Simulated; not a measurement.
# O, a composed functional: a self-consistent calculation at fixed positions

Program: an electronic-structure code (development build), plane waves with its own PAW datasets. The system is an isolated atom, molecule or cluster in a periodic box.

## Input

Lengths are in Å, energies in eV and positions fractional. Keys for the starting density, mixing and convergence are left out.

```yaml
crystal:
  lattice:
    - [8.715579, 0.0, 0.0]
    - [0.0, 10.826545, 0.0]
    - [0.0, 0.0, 8.2528]
  atoms:
    - { symbol: O, position: [0.819633, 0.2758, 0.519279] }
kpoints:
  mp_grid: { grid: [1, 1, 1], shift: [0.0, 0.0, 0.0] }
magnetization:
  spin_polarized: false
scf:
  occupations: { method: fermi_dirac }
  lower_state_search: "off"
hamiltonian:
  pseudopotentials: { kind: paw }
  xc: { exchange: { rpbe: 0.73, b88: 0.27 }, correlation: pbe }
basis:
  ecutwfc: 420
```

## Result

- Free energy: -562.2457 eV per cell, -562.2457 eV per atom (its zero depends on the PAW datasets)
- Energy extrapolated to zero smearing: -562.0548 eV per cell
- Valence electrons: 6
- k-points at the start of the run: 1
- Spin: not polarised

Electrons near each atom are the smooth valence density's integral over a sphere (radii in Å: O 0.95). The spheres may overlap, only waves up to 11 Å⁻¹ are summed, and the values aren't ionic charges.

| Atom | Electrons |
|---|---|
| O 1 | 5.01 |

Long-wave Fourier components of the smooth valence density, as its integral over the cell times exp(-iG·r), in electrons:

| h k l | d, Å | Re | Im |
|---|---|---|---|
| 0 1 0 | 10.826 | -0.94 | -5.75 |
| 1 0 0 | 8.716 | 2.43 | 5.19 |
| 0 0 1 | 8.253 | -5.65 | 0.69 |
| 1 1 0 | 6.789 | 4.59 | -3.14 |
| 1 -1 0 | 6.789 | -5.35 | 1.51 |
| 0 1 1 | 6.563 | 1.55 | 5.31 |
| 0 1 -1 | 6.563 | 0.23 | 5.52 |
| 1 0 1 | 5.992 | -2.88 | -4.62 |
| 1 0 -1 | 5.992 | -1.69 | -5.17 |
| 0 2 0 | 5.413 | -5.05 | 1.70 |
| 1 1 1 | 5.243 | -3.97 | 3.49 |
| 1 1 -1 | 5.243 | -4.69 | 2.43 |
| 1 -1 1 | 5.243 | 4.88 | -2.04 |
| 1 -1 -1 | 5.243 | 5.22 | -0.81 |

This state isn't known to be the ground state.
